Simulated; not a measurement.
# Ni4Li8O8S, PBE +U: a self-consistent calculation at fixed positions

Program: an electronic-structure code (development build), plane waves with its own PAW datasets. The cell is a crystal's, with a point defect. It was generated, and needn't be a real material.

## Input

Lengths are in Å, energies in eV and positions fractional. Keys for the starting density, mixing and convergence are left out.

```yaml
crystal:
  lattice:
    - [1.908886, 1.452405, 4.733753]
    - [3.913499, -5.796024, -0.043883]
    - [1.997609, 4.338903, -4.764908]
  atoms:
    - { symbol: Ni, position: [0.261817, 0.263959, 0.257794], spin: 2.0 }
    - { symbol: Ni, position: [0.753023, 0.742248, 0.750337], spin: 2.0 }
    - { symbol: Ni, position: [0.505916, 0.994232, 0.490962], spin: 2.0 }
    - { symbol: Ni, position: [0.978312, 0.496353, 0.994975], spin: 2.0 }
    - { symbol: Li, position: [0.602165, 0.173759, 0.014872] }
    - { symbol: Li, position: [0.109327, 0.678301, 0.542311] }
    - { symbol: Li, position: [0.36407, 0.443276, 0.784647] }
    - { symbol: Li, position: [0.86764, 0.932408, 0.294053] }
    - { symbol: Li, position: [0.106639, 0.080088, 0.704612] }
    - { symbol: Li, position: [0.626783, 0.566994, 0.205375] }
    - { symbol: Li, position: [0.895386, 0.337559, 0.474885] }
    - { symbol: Li, position: [0.381207, 0.824526, 0.970002] }
    - { symbol: O, position: [0.178248, 0.171308, 0.480414] }
    - { symbol: O, position: [0.696736, 0.669135, 0.98751] }
    - { symbol: O, position: [0.950018, 0.403935, 0.23934] }
    - { symbol: O, position: [0.454821, 0.918073, 0.749286] }
    - { symbol: O, position: [0.562143, 0.096962, 0.259522] }
    - { symbol: O, position: [0.050279, 0.595081, 0.77022] }
    - { symbol: O, position: [0.313847, 0.347701, 0.032365] }
    - { symbol: O, position: [0.805953, 0.835636, 0.522358] }
    - { symbol: S, position: [0.185503, 0.822648, 0.184915] }
kpoints:
  mp_grid: { grid: [4, 3, 3], shift: [0.5, 0.5, 0.5] }
magnetization:
  spin_polarized: true
scf:
  occupations: { method: gaussian, width: 0.0169 }
hamiltonian:
  pseudopotentials: { kind: paw }
  xc: pbe
  hubbard:
    sites: [{ species: Ni, l: d, u_eff: 5.7 }]
    projectors: all-electron-ortho-atomic
basis:
  ecutwfc: 420
```

## Result

- Free energy: -30436.2594 eV per cell, -1449.3457 eV per atom (its zero depends on the PAW datasets)
- Energy extrapolated to zero smearing: -30436.2594 eV per cell
- Valence electrons: 150
- k-points at the start of the run: 18
- Spin: collinear
- Total spin moment of the cell: about 2.0 μB

Electrons near each atom are the smooth valence density's integral over a sphere (radii in Å: Ni 1.38, Li 1.40, O 0.95, S 1.32). The spheres may overlap, only waves up to 11 Å⁻¹ are summed, and the values aren't ionic charges. The spin moments are the program's own, from other spheres that don't overlap.

| Atom | Electrons | Spin moment, μB |
|---|---|---|
| Ni 1 | 17.92 | 0.00 |
| Ni 2 | 17.95 | -0.01 |
| Ni 3 | 17.91 | 1.35 |
| Ni 4 | 17.91 | 1.41 |
| Li 5 | 3.63 | 0.00 |
| Li 6 | 3.50 | 0.00 |
| Li 7 | 3.33 | -0.01 |
| Li 8 | 3.87 | -0.01 |
| Li 9 | 3.29 | 0.00 |
| Li 10 | 3.53 | 0.00 |
| Li 11 | 3.70 | 0.00 |
| Li 12 | 3.96 | -0.01 |
| O 13 | 5.64 | -0.13 |
| O 14 | 5.69 | -0.11 |
| O 15 | 5.67 | 0.01 |
| O 16 | 5.65 | 0.04 |
| O 17 | 5.64 | -0.15 |
| O 18 | 5.70 | -0.11 |
| O 19 | 5.68 | 0.02 |
| O 20 | 5.69 | 0.03 |
| S 21 | 5.59 | -0.29 |

Long-wave Fourier components of the smooth valence density, as its integral over the cell times exp(-iG·r), in electrons:

| h k l | d, Å | Re | Im |
|---|---|---|---|
| 0 1 0 | 6.411 | -0.48 | 4.67 |
| 0 0 1 | 5.802 | 1.80 | -5.06 |
| 0 1 -1 | 5.538 | -0.87 | 4.45 |
| 1 0 0 | 4.895 | 1.45 | -0.58 |
| 1 0 -1 | 4.750 | 39.7 | -1.19 |
| 1 -1 0 | 4.279 | -1.96 | -2.97 |
| 1 1 -1 | 4.128 | -0.16 | 1.90 |
| 0 1 1 | 3.640 | -75.4 | 0.46 |
| 1 1 0 | 3.591 | -74.2 | 0.45 |
| 1 -1 -1 | 3.566 | -1.70 | -6.04 |
| 0 2 -1 | 3.447 | -6.48 | -1.72 |
| 1 -1 1 | 3.333 | -2.91 | -2.83 |
| 0 2 0 | 3.205 | -2.24 | 5.29 |
| 1 0 1 | 3.185 | -5.48 | 2.35 |

This state isn't known to be the ground state.
